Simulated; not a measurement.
# As2Li2In2, PBE: a self-consistent calculation at fixed positions

Program: an electronic-structure code (development build), plane waves with its own PAW datasets. The cell is a known structure type with other elements put in, at an estimated volume. It was generated, and needn't be a real material.

## Input

Lengths are in Å, energies in eV and positions fractional. Keys for the starting density, mixing and convergence are left out.

```yaml
crystal:
  lattice:
    - [4.240729, 0.0, 0.0]
    - [0.0, 4.240729, 0.0]
    - [0.0, 0.0, 7.0347]
  atoms:
    - { symbol: As, position: [0.0, 0.5, 0.7783] }
    - { symbol: As, position: [0.5, 0.0, 0.2217] }
    - { symbol: Li, position: [0.0, 0.5, 0.353] }
    - { symbol: Li, position: [0.5, 0.0, 0.647] }
    - { symbol: In, position: [0.0, 0.0, 0.0] }
    - { symbol: In, position: [0.5, 0.5, 0.0] }
kpoints:
  mp_grid: { grid: [4, 4, 3], shift: [0.5, 0.5, 0.0] }
magnetization:
  spin_polarized: false
scf:
  occupations: { method: fermi_dirac }
  lower_state_search: "off"
hamiltonian:
  pseudopotentials: { kind: paw }
  xc: pbe
basis:
  ecutwfc: 420
```

## Result

- Free energy: -21316.4192 eV per cell, -3552.7365 eV per atom (its zero depends on the PAW datasets)
- Energy extrapolated to zero smearing: -21316.3641 eV per cell
- Valence electrons: 62
- k-points at the start of the run: 6
- Spin: not polarised

Electrons near each atom are the smooth valence density's integral over a sphere (radii in Å: As 1.40, Li 1.40, In 1.40). The spheres may overlap, only waves up to 11 Å⁻¹ are summed, and the values aren't ionic charges.

| Atom | Electrons |
|---|---|
| As 1 | 14.18 |
| As 2 | 14.18 |
| Li 3 | 2.41 |
| Li 4 | 2.41 |
| In 5 | 11.78 |
| In 6 | 11.78 |

Long-wave Fourier components of the smooth valence density, as its integral over the cell times exp(-iG·r), in electrons:

| h k l | d, Å | Re | Im |
|---|---|---|---|
| 0 0 1 | 7.035 | 24.8 | 0.00 |
| 0 1 1 | 3.632 | 0.00 | -19.0 |
| 0 1 -1 | 3.632 | 0.00 | 19.0 |
| 1 0 1 | 3.632 | 0.00 | 19.0 |
| 1 0 -1 | 3.632 | 0.00 | -19.0 |
| 0 0 2 | 3.517 | -4.68 | 0.00 |
| 1 1 0 | 2.999 | -8.54 | 0.00 |
| 1 -1 0 | 2.999 | -8.54 | 0.00 |
| 1 1 1 | 2.759 | 12.7 | 0.00 |
| 1 1 -1 | 2.759 | 12.7 | 0.00 |
| 1 -1 1 | 2.759 | 12.7 | 0.00 |
| 1 -1 -1 | 2.759 | 12.7 | 0.00 |
| 0 1 2 | 2.707 | 0.00 | -9.83 |
| 0 1 -2 | 2.707 | 0.00 | 9.83 |

This state isn't known to be the ground state.
